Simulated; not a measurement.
# Se2O6Sb2, r2SCAN with spin-orbit coupling: a self-consistent calculation at fixed positions

Program: an electronic-structure code (development build), plane waves with its own PAW datasets. The cell is a known structure type with other elements put in, at an estimated volume. It was generated, and needn't be a real material.

## Input

Lengths are in Å, energies in eV and positions fractional. Keys for the starting density, mixing and convergence are left out.

```yaml
crystal:
  lattice:
    - [5.171994, 0.0, 4.166247]
    - [0.0, 5.4926, 0.0]
    - [-1.753893, 0.0, 4.166247]
  atoms:
    - { symbol: Se, position: [0.3381, 0.75, 0.5866] }
    - { symbol: Se, position: [0.6619, 0.25, 0.4134] }
    - { symbol: O, position: [0.8283, 0.0297, 0.3036] }
    - { symbol: O, position: [0.1717, 0.5297, 0.6964] }
    - { symbol: O, position: [0.1717, 0.9703, 0.6964] }
    - { symbol: O, position: [0.8283, 0.4703, 0.3036] }
    - { symbol: Sb, position: [0.1979, 0.25, 0.1402] }
    - { symbol: Sb, position: [0.8021, 0.75, 0.8598] }
    - { symbol: O, position: [0.6221, 0.25, 0.8169] }
    - { symbol: O, position: [0.3779, 0.75, 0.1831] }
kpoints:
  mp_grid: { grid: [3, 4, 4], shift: [0.0, 0.5, 0.5] }
magnetization:
  noncollinear: true
  spin_orbit: true
scf:
  occupations: { method: fermi_dirac, width: 0.0585 }
hamiltonian:
  pseudopotentials: { kind: paw_fr }
  xc: r2scan
basis:
  ecutwfc: 500
```

## Result

- Free energy: -27325.7359 eV per cell, -2732.5736 eV per atom (its zero depends on the PAW datasets)
- Energy extrapolated to zero smearing: -27325.7027 eV per cell
- Valence electrons: 98
- k-points at the start of the run: 12
- Spin: spinor wavefunctions, with every site's spin moment under 0.01 μB

Electrons near each atom are the smooth valence density's integral over a sphere (radii in Å: Se 1.40, O 0.95, Sb 1.40). The spheres may overlap, only waves up to 11 Å⁻¹ are summed, and the values aren't ionic charges.

| Atom | Electrons |
|---|---|
| Se 1 | 17.23 |
| Se 2 | 17.23 |
| O 3 | 5.83 |
| O 4 | 5.83 |
| O 5 | 5.83 |
| O 6 | 5.83 |
| Sb 7 | 12.61 |
| Sb 8 | 12.61 |
| O 9 | 5.65 |
| O 10 | 5.65 |

Long-wave Fourier components of the smooth valence density, as its integral over the cell times exp(-iG·r), in electrons:

| h k l | d, Å | Re | Im |
|---|---|---|---|
| 1 0 0 | 6.383 | -4.27 | 0.00 |
| 0 0 1 | 4.345 | -10.3 | 0.00 |
| 1 0 1 | 4.166 | 15.2 | 0.00 |
| 1 1 0 | 4.163 | 11.3 | 0.00 |
| 1 -1 0 | 4.163 | -11.3 | 0.00 |
| 0 1 1 | 3.408 | -21.3 | 0.00 |
| 0 1 -1 | 3.408 | 21.3 | 0.00 |
| 1 1 1 | 3.319 | -32.2 | 0.00 |
| 1 -1 1 | 3.319 | 32.2 | 0.00 |
| 1 0 -1 | 3.204 | 2.31 | 0.00 |
| 2 0 0 | 3.192 | -34.1 | 0.00 |
| 2 0 1 | 2.997 | 6.66 | 0.00 |
| 1 1 -1 | 2.768 | -17.5 | 0.00 |
| 1 -1 -1 | 2.768 | 17.5 | 0.00 |

This state isn't known to be the ground state.
